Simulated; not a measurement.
# Tl4Pb2Hf2S8, PBE: a self-consistent calculation at fixed positions

Program: an electronic-structure code (development build), plane waves with its own PAW datasets. The cell is strained, with displaced atoms. It was generated, and needn't be a real material.

## Input

Lengths are in Å, energies in eV and positions fractional. Keys for the starting density, mixing and convergence are left out.

```yaml
crystal:
  lattice:
    - [0.013752, 8.049534, 0.000625]
    - [7.460505, -4.011836, -0.021417]
    - [2.154733, 0.00322, -6.124948]
  atoms:
    - { symbol: Tl, position: [0.634412, 0.50359, 0.76886] }
    - { symbol: Tl, position: [0.128901, 0.503681, 0.728381] }
    - { symbol: Tl, position: [0.372884, 0.501201, 0.224765] }
    - { symbol: Tl, position: [0.878849, 0.507562, 0.269121] }
    - { symbol: Pb, position: [0.620076, 0.998786, 0.756292] }
    - { symbol: Pb, position: [0.381106, 0.999189, 0.252933] }
    - { symbol: Hf, position: [0.124705, 0.996689, 0.750268] }
    - { symbol: Hf, position: [0.87486, 0.005029, 0.254088] }
    - { symbol: S, position: [0.200031, 0.193586, 0.99484] }
    - { symbol: S, position: [0.008463, 0.810186, 0.501852] }
    - { symbol: S, position: [0.801487, 0.808446, 0.999615] }
    - { symbol: S, position: [0.993128, 0.189535, 0.504817] }
    - { symbol: S, position: [0.44361, 0.214451, 0.536412] }
    - { symbol: S, position: [0.226563, 0.785799, 0.959056] }
    - { symbol: S, position: [0.555929, 0.781081, 0.469196] }
    - { symbol: S, position: [0.769161, 0.212165, 0.043082] }
kpoints:
  mp_grid: { grid: [3, 3, 3], shift: [0.0, 0.0, 0.5] }
magnetization:
  spin_polarized: false
scf:
  occupations: { method: fermi_dirac }
  lower_state_search: "off"
hamiltonian:
  pseudopotentials: { kind: paw }
  xc: pbe
basis:
  ecutwfc: 420
```

## Result

- Free energy: -108261.6401 eV per cell, -6766.3525 eV per atom (its zero depends on the PAW datasets)
- Energy extrapolated to zero smearing: -108261.6396 eV per cell
- Valence electrons: 180
- k-points at the start of the run: 14
- Spin: not polarised

Electrons near each atom are the smooth valence density's integral over a sphere (radii in Å: Tl 1.40, Pb 1.40, Hf 1.40, S 1.32). The spheres may overlap, only waves up to 11 Å⁻¹ are summed, and the values aren't ionic charges.

| Atom | Electrons |
|---|---|
| Tl 1 | 11.21 |
| Tl 2 | 11.21 |
| Tl 3 | 11.20 |
| Tl 4 | 11.21 |
| Pb 5 | 11.94 |
| Pb 6 | 11.93 |
| Hf 7 | 24.20 |
| Hf 8 | 24.14 |
| S 9 | 5.44 |
| S 10 | 5.48 |
| S 11 | 5.45 |
| S 12 | 5.48 |
| S 13 | 5.40 |
| S 14 | 5.44 |
| S 15 | 5.40 |
| S 16 | 5.43 |

Long-wave Fourier components of the smooth valence density, as its integral over the cell times exp(-iG·r), in electrons:

| h k l | d, Å | Re | Im |
|---|---|---|---|
| 0 1 0 | 7.037 | 38.6 | 1.05 |
| 1 0 0 | 6.997 | 21.7 | 0.01 |
| 1 -1 0 | 6.978 | 20.3 | 0.00 |
| 0 0 1 | 6.119 | -0.21 | 0.54 |
| 0 1 1 | 5.646 | -1.89 | 0.05 |
| 1 0 1 | 5.040 | 18.1 | 0.10 |
| 1 -1 -1 | 5.033 | -20.2 | -0.32 |
| 1 0 -1 | 4.268 | -19.3 | -0.23 |
| 1 -1 1 | 4.263 | 19.2 | 0.52 |
| 1 1 0 | 4.059 | 15.6 | 0.28 |
| 1 -2 0 | 4.048 | 13.8 | 0.89 |
| 2 -1 0 | 4.025 | -1.54 | -0.14 |
| 0 1 -1 | 4.002 | 0.75 | -0.18 |
| 1 1 1 | 3.950 | 19.5 | 0.28 |

This state isn't known to be the ground state.
